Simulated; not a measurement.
# Sr2, a composed functional: a self-consistent calculation at fixed positions

Program: an electronic-structure code (development build), plane waves with its own PAW datasets. The cell is a known structure type with other elements put in, then strained and with its atoms displaced. It was generated, and needn't be a real material.

## Input

Lengths are in Å, energies in eV and positions fractional. Keys for the starting density, mixing and convergence are left out.

```yaml
crystal:
  lattice:
    - [1.939225, 3.466961, -0.084581]
    - [-1.973267, 3.486615, -0.060049]
    - [-0.038629, -0.131487, 5.97318]
  atoms:
    - { symbol: Sr, position: [0.30885, 0.334554, 0.266315] }
    - { symbol: Sr, position: [0.678401, 0.686903, 0.746795] }
kpoints:
  mp_grid: { grid: [5, 5, 3], shift: [0.0, 0.0, 0.5] }
magnetization:
  spin_polarized: false
scf:
  occupations: { method: fermi_dirac }
  lower_state_search: "off"
hamiltonian:
  pseudopotentials: { kind: paw }
  xc: { exchange: { slater: 0.85, rpw86: 0.15 }, correlation: pbe }
basis:
  ecutwfc: 420
```

## Result

- Free energy: -6856.6879 eV per cell, -3428.3440 eV per atom (its zero depends on the PAW datasets)
- Energy extrapolated to zero smearing: -6856.6458 eV per cell
- Valence electrons: 20
- k-points at the start of the run: 38
- Spin: not polarised

Electrons near each atom are the smooth valence density's integral over a sphere (radii in Å: Sr 1.40). The spheres may overlap, only waves up to 11 Å⁻¹ are summed, and the values aren't ionic charges.

| Atom | Electrons |
|---|---|
| Sr 1 | 8.05 |
| Sr 2 | 8.05 |

Long-wave Fourier components of the smooth valence density, as its integral over the cell times exp(-iG·r), in electrons:

| h k l | d, Å | Re | Im |
|---|---|---|---|
| 0 0 1 | 5.969 | -0.97 | 0.04 |
| 1 1 0 | 3.474 | -6.74 | 0.18 |
| 0 1 0 | 3.424 | -4.62 | 0.31 |
| 1 0 0 | 3.394 | -4.08 | -0.16 |
| 1 1 -1 | 3.060 | -6.81 | -0.09 |
| 1 0 -1 | 2.992 | 8.53 | 0.69 |
| 0 0 2 | 2.984 | -8.97 | 0.74 |
| 0 1 -1 | 2.983 | 8.34 | -0.22 |
| 0 1 1 | 2.958 | -7.77 | 0.85 |
| 1 1 1 | 2.948 | 7.21 | -0.49 |
| 1 0 1 | 2.910 | -7.91 | 0.01 |
| 1 1 -2 | 2.313 | 4.68 | 0.26 |
| 1 0 -2 | 2.278 | 1.75 | 0.22 |
| 0 1 -2 | 2.261 | 2.06 | 0.03 |

This state isn't known to be the ground state.
